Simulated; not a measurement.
# Se2O4, r2SCAN: a self-consistent calculation at fixed positions

Program: an electronic-structure code (development build), plane waves with its own PAW datasets. The cell is disordered. It was generated, and needn't be a real material.

## Input

Lengths are in Å, energies in eV and positions fractional. Keys for the starting density, mixing and convergence are left out.

```yaml
crystal:
  lattice:
    - [4.078892, -0.366022, 0.436793]
    - [-0.18002, 4.716751, 0.012455]
    - [0.364805, -0.088117, 5.568323]
  atoms:
    - { symbol: Se, position: [0.5383, 0.516868, 0.104969] }
    - { symbol: Se, position: [0.021008, 0.06601, 0.899382] }
    - { symbol: O, position: [0.956978, 0.365545, 0.415605] }
    - { symbol: O, position: [0.625239, 0.943648, 0.557259] }
    - { symbol: O, position: [0.456947, 0.46644, 0.625182] }
    - { symbol: O, position: [0.153833, 0.867535, 0.387343] }
kpoints:
  mp_grid: { grid: [5, 4, 4], shift: [0.0, 0.0, 0.5] }
magnetization:
  spin_polarized: false
scf:
  occupations: { method: fermi_dirac }
  lower_state_search: "off"
hamiltonian:
  pseudopotentials: { kind: paw }
  xc: r2scan
basis:
  ecutwfc: 500
```

## Result

- Free energy: -13207.5877 eV per cell, -2201.2646 eV per atom (its zero depends on the PAW datasets)
- Energy extrapolated to zero smearing: -13207.4723 eV per cell
- Valence electrons: 56
- k-points at the start of the run: 40
- Spin: not polarised

Electrons near each atom are the smooth valence density's integral over a sphere (radii in Å: Se 1.40, O 0.95). The spheres may overlap, only waves up to 11 Å⁻¹ are summed, and the values aren't ionic charges.

| Atom | Electrons |
|---|---|
| Se 1 | 14.27 |
| Se 2 | 14.30 |
| O 3 | 5.11 |
| O 4 | 5.09 |
| O 5 | 5.13 |
| O 6 | 5.12 |

Long-wave Fourier components of the smooth valence density, as its integral over the cell times exp(-iG·r), in electrons:

| h k l | d, Å | Re | Im |
|---|---|---|---|
| 0 0 1 | 5.498 | 4.26 | -0.80 |
| 0 1 0 | 4.682 | -1.20 | -3.26 |
| 1 0 0 | 4.025 | -0.40 | 0.75 |
| 0 1 1 | 3.576 | 3.05 | 7.95 |
| 0 1 -1 | 3.554 | -5.24 | -14.5 |
| 1 0 1 | 3.551 | 1.18 | 6.03 |
| 1 -1 0 | 3.261 | 19.6 | 3.97 |
| 1 0 -1 | 3.011 | 0.25 | -4.33 |
| 1 -1 1 | 2.987 | 13.3 | 3.04 |
| 1 1 0 | 2.879 | 20.8 | -9.53 |
| 0 0 2 | 2.749 | 11.1 | 0.63 |
| 1 1 1 | 2.694 | 10.6 | -7.40 |
| 1 -1 -1 | 2.653 | 22.8 | -5.21 |
| 1 0 2 | 2.476 | 6.83 | 30.0 |

This state isn't known to be the ground state.
